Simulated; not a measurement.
# SnTiCo2, a composed functional: a self-consistent calculation at fixed positions

Program: an electronic-structure code (development build), plane waves with its own PAW datasets. The cell matches entry 1524614 of the Crystallography Open Database, at 0.988 times its volume per atom.

## Input

Lengths are in Å, energies in eV and positions fractional. Keys for the starting density, mixing and convergence are left out.

```yaml
crystal:
  lattice:
    - [0.0, 3.017441, 3.017441]
    - [3.017441, 0.0, 3.017441]
    - [3.017441, 3.017441, 0.0]
  atoms:
    - { symbol: Sn, position: [0.0, 0.0, 0.0] }
    - { symbol: Ti, position: [0.5, 0.5, 0.5] }
    - { symbol: Co, position: [0.25, 0.25, 0.25] }
    - { symbol: Co, position: [0.75, 0.75, 0.75] }
kpoints:
  mp_grid: { grid: [3, 3, 3], shift: [0, 0, 0] }
magnetization:
  spin_polarized: false
scf:
  occupations: { method: fermi_dirac }
hamiltonian:
  pseudopotentials: { kind: paw }
  xc: { preset: r2scan0, exx: 0.287 }
basis:
  ecutwfc: 500
```

## Result

The hybrid ran on the mesh above. Its free energy and density were then corrected to a 5×5×5 mesh, by adding the change that an r2SCAN run showed between the two meshes.

- Free energy: -18796.7251 eV per cell, -4699.1813 eV per atom (its zero depends on the PAW datasets)
- Valence electrons: 60
- k-points at the start of the run: 4
- Spin: not polarised

Electrons near each atom are the smooth valence density's integral over a sphere (radii in Å: Sn 1.40, Ti 1.40, Co 1.39). The spheres may overlap, only waves up to 11 Å⁻¹ are summed, and the values aren't ionic charges.

| Atom | Electrons |
|---|---|
| Sn 1 | 12.67 |
| Ti 2 | 10.98 |
| Co 3 | 17.02 |
| Co 4 | 17.02 |

Long-wave Fourier components of the smooth valence density, as its integral over the cell times exp(-iG·r), in electrons:

| h k l | d, Å | Re | Im |
|---|---|---|---|
| 1 1 1 | 3.484 | 1.15 | 0.00 |
| 0 0 1 | 3.484 | 1.15 | 0.00 |
| 0 1 0 | 3.484 | 1.15 | 0.00 |
| 1 0 0 | 3.484 | 1.15 | 0.00 |
| 0 1 1 | 3.017 | -10.1 | 0.00 |
| 1 0 1 | 3.017 | -10.1 | 0.00 |
| 1 1 0 | 3.017 | -10.1 | 0.00 |
| 0 1 -1 | 2.134 | 31.0 | 0.00 |
| 1 0 -1 | 2.134 | 31.0 | 0.00 |
| 1 1 2 | 2.134 | 31.0 | 0.00 |
| 1 2 1 | 2.134 | 31.0 | 0.00 |
| 1 -1 0 | 2.134 | 31.0 | 0.00 |
| 2 1 1 | 2.134 | 31.0 | 0.00 |
| 0 2 1 | 1.820 | 0.44 | 0.00 |

This state isn't known to be the ground state.
